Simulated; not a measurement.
# Zr4Se8S, PBE: a self-consistent calculation at fixed positions

Program: an electronic-structure code (development build), plane waves with its own PAW datasets. The cell is a crystal's, with a point defect. It was generated, and needn't be a real material.

## Input

Lengths are in Å, energies in eV and positions fractional. Keys for the starting density, mixing and convergence are left out.

```yaml
crystal:
  lattice:
    - [6.389984, -0.151309, 0.099071]
    - [-0.155817, 6.629641, -0.035122]
    - [-0.840805, -0.012248, 6.539688]
  atoms:
    - { symbol: Zr, position: [0.277839, 0.047241, 0.197293] }
    - { symbol: Zr, position: [0.70814, 0.508194, 0.287578] }
    - { symbol: Zr, position: [0.752406, 0.999615, 0.758705] }
    - { symbol: Zr, position: [0.276149, 0.46713, 0.688534] }
    - { symbol: Se, position: [0.111418, 0.338413, 0.317704] }
    - { symbol: Se, position: [0.945226, 0.847709, 0.169038] }
    - { symbol: Se, position: [0.919648, 0.601886, 0.697421] }
    - { symbol: Se, position: [0.106902, 0.188422, 0.788503] }
    - { symbol: Se, position: [0.423276, 0.739865, 0.47278] }
    - { symbol: Se, position: [0.567071, 0.261978, 0.995548] }
    - { symbol: Se, position: [0.560269, 0.244867, 0.520837] }
    - { symbol: Se, position: [0.43357, 0.689204, 0.977002] }
    - { symbol: S, position: [0.025292, 0.614373, 0.037961] }
kpoints:
  mp_grid: { grid: [3, 3, 3], shift: [0.5, 0.5, 0.5] }
magnetization:
  spin_polarized: false
scf:
  occupations: { method: fermi_dirac }
  lower_state_search: "off"
hamiltonian:
  pseudopotentials: { kind: paw }
  xc: pbe
basis:
  ecutwfc: 420
```

## Result

- Free energy: -61396.0184 eV per cell, -4722.7706 eV per atom (its zero depends on the PAW datasets)
- Energy extrapolated to zero smearing: -61395.9114 eV per cell
- Valence electrons: 182
- k-points at the start of the run: 14
- Spin: not polarised

Electrons near each atom are the smooth valence density's integral over a sphere (radii in Å: Zr 1.40, Se 1.40, S 1.32). The spheres may overlap, only waves up to 11 Å⁻¹ are summed, and the values aren't ionic charges.

| Atom | Electrons |
|---|---|
| Zr 1 | 10.15 |
| Zr 2 | 10.06 |
| Zr 3 | 9.98 |
| Zr 4 | 10.59 |
| Se 5 | 15.27 |
| Se 6 | 15.76 |
| Se 7 | 15.30 |
| Se 8 | 15.46 |
| Se 9 | 15.18 |
| Se 10 | 15.23 |
| Se 11 | 15.33 |
| Se 12 | 15.19 |
| S 13 | 5.99 |

Long-wave Fourier components of the smooth valence density, as its integral over the cell times exp(-iG·r), in electrons:

| h k l | d, Å | Re | Im |
|---|---|---|---|
| 0 1 0 | 6.624 | -16.6 | -7.55 |
| 0 0 1 | 6.552 | 2.53 | 2.83 |
| 1 0 0 | 6.345 | -5.00 | -8.74 |
| 1 0 -1 | 4.838 | 8.80 | 0.69 |
| 1 -1 0 | 4.696 | 6.58 | -1.59 |
| 0 1 -1 | 4.680 | 4.52 | 9.94 |
| 0 1 1 | 4.636 | 17.5 | 1.83 |
| 1 1 0 | 4.476 | -3.54 | 5.28 |
| 1 0 1 | 4.322 | 0.89 | 2.09 |
| 1 -1 -1 | 3.963 | 26.7 | -3.03 |
| 1 1 -1 | 3.853 | 22.9 | 9.23 |
| 1 -1 1 | 3.686 | -6.33 | -11.8 |
| 1 1 1 | 3.557 | -1.30 | 0.62 |
| 0 2 0 | 3.312 | -32.2 | -11.2 |

This state isn't known to be the ground state.
